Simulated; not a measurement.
# Cl8Cr2H6Ti3, PBE: a self-consistent calculation at fixed positions

Program: an electronic-structure code (development build), plane waves with its own PAW datasets. The cell is a stack of two films. It was generated, and needn't be a real material.

## Input

Lengths are in Å, energies in eV and positions fractional. Keys for the starting density, mixing and convergence are left out.

```yaml
crystal:
  lattice:
    - [5.44833, 0.009772, 0.014974]
    - [0.376262, 3.261825, -0.031381]
    - [0.047568, -0.173448, 17.624427]
  atoms:
    - { symbol: Cl, position: [0.946893, 0.833346, 0.097694] }
    - { symbol: Cl, position: [0.886852, 0.803568, 0.469378] }
    - { symbol: Cl, position: [0.293356, 0.831734, 0.330975] }
    - { symbol: Cl, position: [0.238804, 0.801836, 0.690694] }
    - { symbol: Cr, position: [0.127586, 0.33196, 0.029761] }
    - { symbol: Cr, position: [0.097246, 0.323113, 0.405965] }
    - { symbol: Cl, position: [0.400372, 0.302898, 0.136297] }
    - { symbol: Cl, position: [0.348884, 0.287135, 0.500356] }
    - { symbol: Cl, position: [0.816766, 0.306847, 0.292767] }
    - { symbol: Cl, position: [0.733459, 0.298547, 0.656334] }
    - { symbol: H, position: [0.329681, 0.723218, 0.813187] }
    - { symbol: H, position: [0.876436, 0.432971, 0.881644] }
    - { symbol: H, position: [0.397325, 0.190327, 0.946901] }
    - { symbol: H, position: [0.042068, 0.359584, 0.78234] }
    - { symbol: H, position: [0.598583, 0.107373, 0.847547] }
    - { symbol: H, position: [0.147276, 0.78616, 0.916431] }
    - { symbol: Ti, position: [0.677329, 0.565742, 0.795163] }
    - { symbol: Ti, position: [0.208685, 0.287933, 0.859964] }
    - { symbol: Ti, position: [0.765966, 0.007516, 0.93252] }
kpoints:
  mp_grid: { grid: [4, 6, 1], shift: [0.0, 0.5, 0.5] }
magnetization:
  spin_polarized: false
scf:
  occupations: { method: fermi_dirac }
  lower_state_search: "off"
hamiltonian:
  pseudopotentials: { kind: paw }
  xc: pbe
basis:
  ecutwfc: 420
```

## Result

- Free energy: -22989.8098 eV per cell, -1209.9900 eV per atom (its zero depends on the PAW datasets)
- Energy extrapolated to zero smearing: -22989.4962 eV per cell
- Valence electrons: 126
- k-points at the start of the run: 12
- Spin: not polarised

Electrons near each atom are the smooth valence density's integral over a sphere (radii in Å: Cl 1.28, Cr 1.40, H 0.66, Ti 1.40). The spheres may overlap, only waves up to 11 Å⁻¹ are summed, and the values aren't ionic charges.

| Atom | Electrons |
|---|---|
| Cl 1 | 6.26 |
| Cl 2 | 6.28 |
| Cl 3 | 6.20 |
| Cl 4 | 6.02 |
| Cr 5 | 13.33 |
| Cr 6 | 13.67 |
| Cl 7 | 6.12 |
| Cl 8 | 6.19 |
| Cl 9 | 6.08 |
| Cl 10 | 6.06 |
| H 11 | 0.69 |
| H 12 | 0.73 |
| H 13 | 0.67 |
| H 14 | 0.69 |
| H 15 | 0.74 |
| H 16 | 0.65 |
| Ti 17 | 10.78 |
| Ti 18 | 11.13 |
| Ti 19 | 10.86 |

Long-wave Fourier components of the smooth valence density, as its integral over the cell times exp(-iG·r), in electrons:

| h k l | d, Å | Re | Im |
|---|---|---|---|
| 0 0 1 | 17.622 | 12.3 | 8.18 |
| 0 0 2 | 8.811 | 9.97 | 25.2 |
| 0 0 3 | 5.874 | 0.85 | -17.9 |
| 1 0 0 | 5.411 | 19.9 | -10.2 |
| 1 0 1 | 5.184 | -7.67 | -7.36 |
| 1 0 -1 | 5.162 | 11.7 | 12.0 |
| 1 0 2 | 4.627 | 16.9 | -1.32 |
| 1 0 -2 | 4.595 | 14.7 | -17.2 |
| 0 0 4 | 4.405 | -10.1 | -1.16 |
| 1 0 3 | 3.995 | -2.43 | -13.2 |
| 1 0 -3 | 3.965 | 24.3 | 9.59 |
| 0 0 5 | 3.524 | -6.84 | -12.7 |
| 1 0 4 | 3.429 | -6.11 | 9.75 |
| 1 0 -4 | 3.404 | 1.92 | 4.57 |

This state isn't known to be the ground state.
